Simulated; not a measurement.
# In3Ni3Dy3, PBE: a self-consistent calculation at fixed positions

Program: an electronic-structure code (development build), plane waves with its own PAW datasets. The cell is a known structure type with other elements put in, then strained and with its atoms displaced. It was generated, and needn't be a real material.

## Input

Lengths are in Å, energies in eV and positions fractional. Keys for the starting density, mixing and convergence are left out.

```yaml
crystal:
  lattice:
    - [7.231072, -0.048008, 0.072285]
    - [-3.657112, 6.4691, -0.022393]
    - [0.037555, 0.008248, 3.860408]
  atoms:
    - { symbol: In, position: [0.226746, 0.98583, 0.991328] }
    - { symbol: In, position: [0.779835, 0.754998, 0.990553] }
    - { symbol: In, position: [0.008056, 0.257439, 0.993737] }
    - { symbol: Ni, position: [0.010221, 0.998241, 0.487695] }
    - { symbol: Ni, position: [0.325718, 0.668464, 0.052596] }
    - { symbol: Ni, position: [0.674954, 0.347896, 0.970033] }
    - { symbol: Dy, position: [0.560689, 0.985811, 0.508345] }
    - { symbol: Dy, position: [0.428394, 0.432036, 0.531117] }
    - { symbol: Dy, position: [0.993625, 0.581634, 0.46326] }
kpoints:
  mp_grid: { grid: [3, 3, 5], shift: [0.0, 0.0, 0.5] }
magnetization:
  spin_polarized: false
scf:
  occupations: { method: fermi_dirac }
  lower_state_search: "off"
hamiltonian:
  pseudopotentials: { kind: paw }
  xc: pbe
basis:
  ecutwfc: 420
```

## Result

- Free energy: -66121.5851 eV per cell, -7346.8428 eV per atom (its zero depends on the PAW datasets)
- Energy extrapolated to zero smearing: -66120.4233 eV per cell
- Valence electrons: 153
- k-points at the start of the run: 23
- Spin: not polarised

Electrons near each atom are the smooth valence density's integral over a sphere (radii in Å: In 1.40, Ni 1.38, Dy 1.40). The spheres may overlap, only waves up to 11 Å⁻¹ are summed, and the values aren't ionic charges.

| Atom | Electrons |
|---|---|
| In 1 | 11.74 |
| In 2 | 11.71 |
| In 3 | 11.59 |
| Ni 4 | 17.77 |
| Ni 5 | 17.59 |
| Ni 6 | 17.54 |
| Dy 7 | 17.92 |
| Dy 8 | 17.94 |
| Dy 9 | 18.03 |

Long-wave Fourier components of the smooth valence density, as its integral over the cell times exp(-iG·r), in electrons:

| h k l | d, Å | Re | Im |
|---|---|---|---|
| 0 1 0 | 6.445 | -3.96 | 5.08 |
| 1 -1 0 | 6.341 | -1.60 | -4.73 |
| 1 0 0 | 6.270 | 1.82 | -2.10 |
| 0 0 1 | 3.860 | -2.11 | -1.59 |
| 1 -2 0 | 3.715 | 15.6 | 9.58 |
| 1 1 0 | 3.672 | 19.5 | 3.83 |
| 2 -1 0 | 3.615 | 23.8 | -10.6 |
| 1 -1 1 | 3.319 | -5.26 | 4.54 |
| 0 1 1 | 3.318 | -2.24 | -0.20 |
| 1 0 1 | 3.316 | -10.2 | -4.70 |
| 0 1 -1 | 3.305 | -19.5 | -2.37 |
| 1 -1 -1 | 3.275 | -14.0 | -6.13 |
| 1 0 -1 | 3.259 | 0.94 | 6.95 |
| 0 2 0 | 3.222 | 22.7 | 5.25 |

This state isn't known to be the ground state.
